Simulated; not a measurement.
# Ag3Cd3Sn3, PBE0: a self-consistent calculation at fixed positions

Program: an electronic-structure code (development build), plane waves with its own PAW datasets. The cell is a known structure type with other elements put in, at an estimated volume. It was generated, and needn't be a real material.

## Input

Lengths are in Å, energies in eV and positions fractional. Keys for the starting density, mixing and convergence are left out.

```yaml
crystal:
  lattice:
    - [7.75361, 0.0, 0.0]
    - [-3.876805, 6.714824, 0.0]
    - [0.0, 0.0, 4.060566]
  atoms:
    - { symbol: Ag, position: [0.0, 0.0, 0.0] }
    - { symbol: Cd, position: [0.7487, 0.0, 0.5] }
    - { symbol: Cd, position: [0.2513, 0.2513, 0.5] }
    - { symbol: Cd, position: [0.0, 0.7487, 0.5] }
    - { symbol: Ag, position: [0.3333, 0.6667, 0.5] }
    - { symbol: Ag, position: [0.6667, 0.3333, 0.5] }
    - { symbol: Sn, position: [0.40834, 0.0, 0.0] }
    - { symbol: Sn, position: [0.59166, 0.59166, 0.0] }
    - { symbol: Sn, position: [0.0, 0.40834, 0.0] }
kpoints:
  mp_grid: { grid: [2, 2, 3], shift: [0, 0, 0] }
magnetization:
  spin_polarized: false
scf:
  occupations: { method: fermi_dirac }
hamiltonian:
  pseudopotentials: { kind: paw }
  xc: pbe0
basis:
  ecutwfc: 420
```

## Result

The hybrid ran on the mesh above. Its free energy and density were then corrected to a 3×3×5 mesh, by adding the change that a PBE run showed between the two meshes.

- Free energy: -65633.8501 eV per cell, -7292.6500 eV per atom (its zero depends on the PAW datasets)
- Valence electrons: 159
- k-points at the start of the run: 6
- Spin: not polarised

Electrons near each atom are the smooth valence density's integral over a sphere (radii in Å: Ag 1.40, Cd 1.40, Sn 1.40). The spheres may overlap, only waves up to 11 Å⁻¹ are summed, and the values aren't ionic charges.

| Atom | Electrons |
|---|---|
| Ag 1 | 18.14 |
| Cd 2 | 18.69 |
| Cd 3 | 18.69 |
| Cd 4 | 18.69 |
| Ag 5 | 18.04 |
| Ag 6 | 18.04 |
| Sn 7 | 12.04 |
| Sn 8 | 12.05 |
| Sn 9 | 12.04 |

Long-wave Fourier components of the smooth valence density, as its integral over the cell times exp(-iG·r), in electrons:

| h k l | d, Å | Re | Im |
|---|---|---|---|
| 0 1 0 | 6.715 | 9.60 | 0.00 |
| 1 0 0 | 6.715 | 9.60 | 0.00 |
| 1 -1 0 | 6.715 | 9.60 | 0.00 |
| 0 0 1 | 4.061 | -32.3 | 0.00 |
| 1 1 0 | 3.877 | 16.0 | 11.7 |
| 1 -2 0 | 3.877 | 16.0 | 11.7 |
| 2 -1 0 | 3.877 | 16.0 | -11.7 |
| 0 1 1 | 3.475 | 7.15 | 0.00 |
| 0 1 -1 | 3.475 | 7.15 | 0.00 |
| 1 0 1 | 3.475 | 7.15 | 0.00 |
| 1 0 -1 | 3.475 | 7.15 | 0.00 |
| 1 -1 1 | 3.475 | 7.17 | 0.00 |
| 1 -1 -1 | 3.475 | 7.17 | 0.00 |
| 0 2 0 | 3.357 | 1.63 | 0.00 |

This state isn't known to be the ground state.
